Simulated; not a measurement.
# GdInPd2, r2SCAN: a self-consistent calculation at fixed positions

Program: an electronic-structure code (development build), plane waves with its own PAW datasets. The cell matches entry 1523492 of the Crystallography Open Database, at 1.027 times its volume per atom.

## Input

Lengths are in Å, energies in eV and positions fractional. Keys for the starting density, mixing and convergence are left out.

```yaml
crystal:
  lattice:
    - [0.0, 3.408413, 3.408413]
    - [3.408413, 0.0, 3.408413]
    - [3.408413, 3.408413, 0.0]
  atoms:
    - { symbol: Gd, position: [0.5, 0.5, 0.5] }
    - { symbol: In, position: [0.0, 0.0, 0.0] }
    - { symbol: Pd, position: [0.25, 0.25, 0.25] }
    - { symbol: Pd, position: [0.75, 0.75, 0.75] }
kpoints:
  mp_grid: { grid: [5, 5, 5], shift: [0.0, 0.0, 0.0] }
magnetization:
  spin_polarized: false
scf:
  occupations: { method: fermi_dirac }
  lower_state_search: standard
hamiltonian:
  pseudopotentials: { kind: paw }
  xc: r2scan
basis:
  ecutwfc: 500
```

## Result

- Free energy: -28924.6995 eV per cell, -7231.1749 eV per atom (its zero depends on the PAW datasets)
- Energy extrapolated to zero smearing: -28924.6036 eV per cell
- Valence electrons: 67
- k-points at the start of the run: 63 (the crystal's symmetry wasn't imposed)
- Spin: not polarised

Electrons near each atom are the smooth valence density's integral over a sphere (radii in Å: Gd 1.40, In 1.40, Pd 1.40). The spheres may overlap, only waves up to 11 Å⁻¹ are summed, and the values aren't ionic charges.

| Atom | Electrons |
|---|---|
| Gd 1 | 15.94 |
| In 2 | 11.52 |
| Pd 3 | 17.32 |
| Pd 4 | 17.32 |

Long-wave Fourier components of the smooth valence density, as its integral over the cell times exp(-iG·r), in electrons:

| h k l | d, Å | Re | Im |
|---|---|---|---|
| 0 0 1 | 3.936 | -3.53 | 0.00 |
| 0 1 0 | 3.936 | -3.53 | 0.00 |
| 1 0 0 | 3.936 | -3.53 | 0.00 |
| 1 1 1 | 3.936 | -3.53 | 0.00 |
| 0 1 1 | 3.408 | -5.63 | 0.00 |
| 1 0 1 | 3.408 | -5.63 | 0.00 |
| 1 1 0 | 3.408 | -5.63 | 0.00 |
| 0 1 -1 | 2.410 | 33.5 | 0.00 |
| 1 0 -1 | 2.410 | 33.5 | 0.00 |
| 1 1 2 | 2.410 | 33.5 | 0.00 |
| 1 2 1 | 2.410 | 33.5 | 0.00 |
| 1 -1 0 | 2.410 | 33.5 | 0.00 |
| 2 1 1 | 2.410 | 33.5 | 0.00 |
| 0 1 2 | 2.055 | -1.98 | 0.00 |

This state isn't known to be the ground state.
